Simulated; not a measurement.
# Hf2N2O6, PBE: a self-consistent calculation at fixed positions

Program: an electronic-structure code (development build), plane waves with its own PAW datasets. The cell is a known structure type with other elements put in, at an estimated volume. It was generated, and needn't be a real material.

## Input

Lengths are in Å, energies in eV and positions fractional. Keys for the starting density, mixing and convergence are left out.

```yaml
crystal:
  lattice:
    - [2.005256, -4.498604, 0.0]
    - [0.0, 2.696222, -4.12176]
    - [6.04872, 0.0, 0.0]
  atoms:
    - { symbol: Hf, position: [0.0, 0.0, 0.0] }
    - { symbol: Hf, position: [0.0, 0.5, 0.5] }
    - { symbol: "N", position: [0.5, 0.75, 0.75] }
    - { symbol: "N", position: [0.5, 0.25, 0.25] }
    - { symbol: O, position: [0.986, 0.75, 0.75] }
    - { symbol: O, position: [0.5, 0.236, 0.75] }
    - { symbol: O, position: [0.014, 0.264, 0.75] }
    - { symbol: O, position: [0.014, 0.25, 0.25] }
    - { symbol: O, position: [0.5, 0.764, 0.25] }
    - { symbol: O, position: [0.986, 0.736, 0.25] }
kpoints:
  mp_grid: { grid: [5, 5, 4], shift: [0.5, 0.0, 0.5] }
magnetization:
  spin_polarized: false
scf:
  occupations: { method: gaussian, width: 0.0171 }
  lower_state_search: "off"
hamiltonian:
  pseudopotentials: { kind: paw }
  xc: pbe
basis:
  ecutwfc: 420
```

## Result

- Free energy: -35600.8502 eV per cell, -3560.0850 eV per atom (its zero depends on the PAW datasets)
- Energy extrapolated to zero smearing: -35600.8494 eV per cell
- Valence electrons: 98
- k-points at the start of the run: 30
- Spin: not polarised

Electrons near each atom are the smooth valence density's integral over a sphere (radii in Å: Hf 1.40, N 1.02, O 0.95). The spheres may overlap, only waves up to 11 Å⁻¹ are summed, and the values aren't ionic charges.

| Atom | Electrons |
|---|---|
| Hf 1 | 25.29 |
| Hf 2 | 25.29 |
| N 3 | 4.03 |
| N 4 | 4.03 |
| O 5 | 5.68 |
| O 6 | 5.69 |
| O 7 | 5.68 |
| O 8 | 5.68 |
| O 9 | 5.69 |
| O 10 | 5.68 |

Long-wave Fourier components of the smooth valence density, as its integral over the cell times exp(-iG·r), in electrons:

| h k l | d, Å | Re | Im |
|---|---|---|---|
| 1 0 0 | 3.765 | 41.8 | 0.00 |
| 1 -1 1 | 3.765 | 41.9 | 0.00 |
| 0 1 1 | 3.765 | 41.9 | 0.00 |
| 0 1 -1 | 2.919 | 31.4 | 0.00 |
| 1 0 2 | 2.919 | 31.4 | 0.00 |
| 1 -1 -1 | 2.919 | 31.4 | 0.00 |
| 0 0 2 | 2.669 | 2.16 | 0.00 |
| 1 1 1 | 2.463 | 27.8 | 0.00 |
| 1 -2 0 | 2.463 | 27.8 | 0.00 |
| 2 -1 1 | 2.463 | 27.8 | 0.00 |
| 1 1 0 | 2.236 | -2.46 | 0.00 |
| 1 -2 1 | 2.236 | 2.45 | 0.00 |
| 1 -2 -1 | 2.236 | -2.45 | 0.00 |
| 2 -1 0 | 2.236 | 2.46 | 0.00 |

This state isn't known to be the ground state.
